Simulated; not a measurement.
# Li4SnSiBa2, LDA with spin-orbit coupling: a self-consistent calculation at fixed positions

Program: an electronic-structure code (development build), plane waves with its own PAW datasets. The cell is a crystal's, with a point defect. It was generated, and needn't be a real material.

## Input

Lengths are in Å, energies in eV and positions fractional. Keys for the starting density, mixing and convergence are left out.

```yaml
crystal:
  lattice:
    - [4.901835, -0.081997, -0.122133]
    - [-0.116769, 6.707543, -0.069318]
    - [-0.16104, -0.064183, 6.267452]
  atoms:
    - { symbol: Li, position: [0.974267, 0.238352, 0.613836] }
    - { symbol: Li, position: [0.030485, 0.728942, 0.642164] }
    - { symbol: Li, position: [0.490182, 0.247285, 0.398054] }
    - { symbol: Li, position: [0.479619, 0.757546, 0.383058] }
    - { symbol: Sn, position: [0.023836, 0.500256, 0.287855] }
    - { symbol: Si, position: [0.526259, 0.990741, 0.674447] }
    - { symbol: Ba, position: [0.996575, 0.994838, 0.085066] }
    - { symbol: Ba, position: [0.500278, 0.519759, 0.899837] }
kpoints:
  mp_grid: { grid: [4, 3, 3], shift: [0.5, 0.5, 0.5] }
magnetization:
  noncollinear: true
  spin_orbit: true
scf:
  occupations: { method: gaussian, width: 0.1526 }
hamiltonian:
  pseudopotentials: { kind: paw_fr }
  xc: lda
basis:
  ecutwfc: 420
```

## Result

- Free energy: -18867.6609 eV per cell, -2358.4576 eV per atom (its zero depends on the PAW datasets)
- Energy extrapolated to zero smearing: -18867.6564 eV per cell
- Valence electrons: 50
- k-points at the start of the run: 18
- Spin: spinor wavefunctions, with every site's spin moment under 0.01 μB

Electrons near each atom are the smooth valence density's integral over a sphere (radii in Å: Li 1.40, Sn 1.40, Si 1.40, Ba 1.40). The spheres may overlap, only waves up to 11 Å⁻¹ are summed, and the values aren't ionic charges.

| Atom | Electrons |
|---|---|
| Li 1 | 2.63 |
| Li 2 | 2.65 |
| Li 3 | 2.70 |
| Li 4 | 2.77 |
| Sn 5 | 12.37 |
| Si 6 | 3.08 |
| Ba 7 | 7.37 |
| Ba 8 | 7.38 |

Long-wave Fourier components of the smooth valence density, as its integral over the cell times exp(-iG·r), in electrons:

| h k l | d, Å | Re | Im |
|---|---|---|---|
| 0 1 0 | 6.704 | -9.13 | 1.40 |
| 0 0 1 | 6.260 | 0.55 | -8.10 |
| 1 0 0 | 4.895 | 8.45 | -1.60 |
| 0 1 -1 | 4.626 | 2.27 | -5.13 |
| 0 1 1 | 4.526 | 1.14 | 7.32 |
| 1 -1 0 | 4.021 | -2.93 | 2.63 |
| 1 0 -1 | 3.955 | 1.17 | 12.2 |
| 1 1 0 | 3.889 | -1.20 | 1.42 |
| 1 0 1 | 3.764 | -2.64 | -10.3 |
| 1 -1 -1 | 3.428 | 9.63 | -7.59 |
| 1 1 -1 | 3.385 | 8.12 | -8.56 |
| 0 2 0 | 3.352 | 10.8 | -1.26 |
| 1 -1 1 | 3.339 | 11.2 | 6.96 |
| 1 1 1 | 3.227 | 9.77 | 7.36 |

This state isn't known to be the ground state.
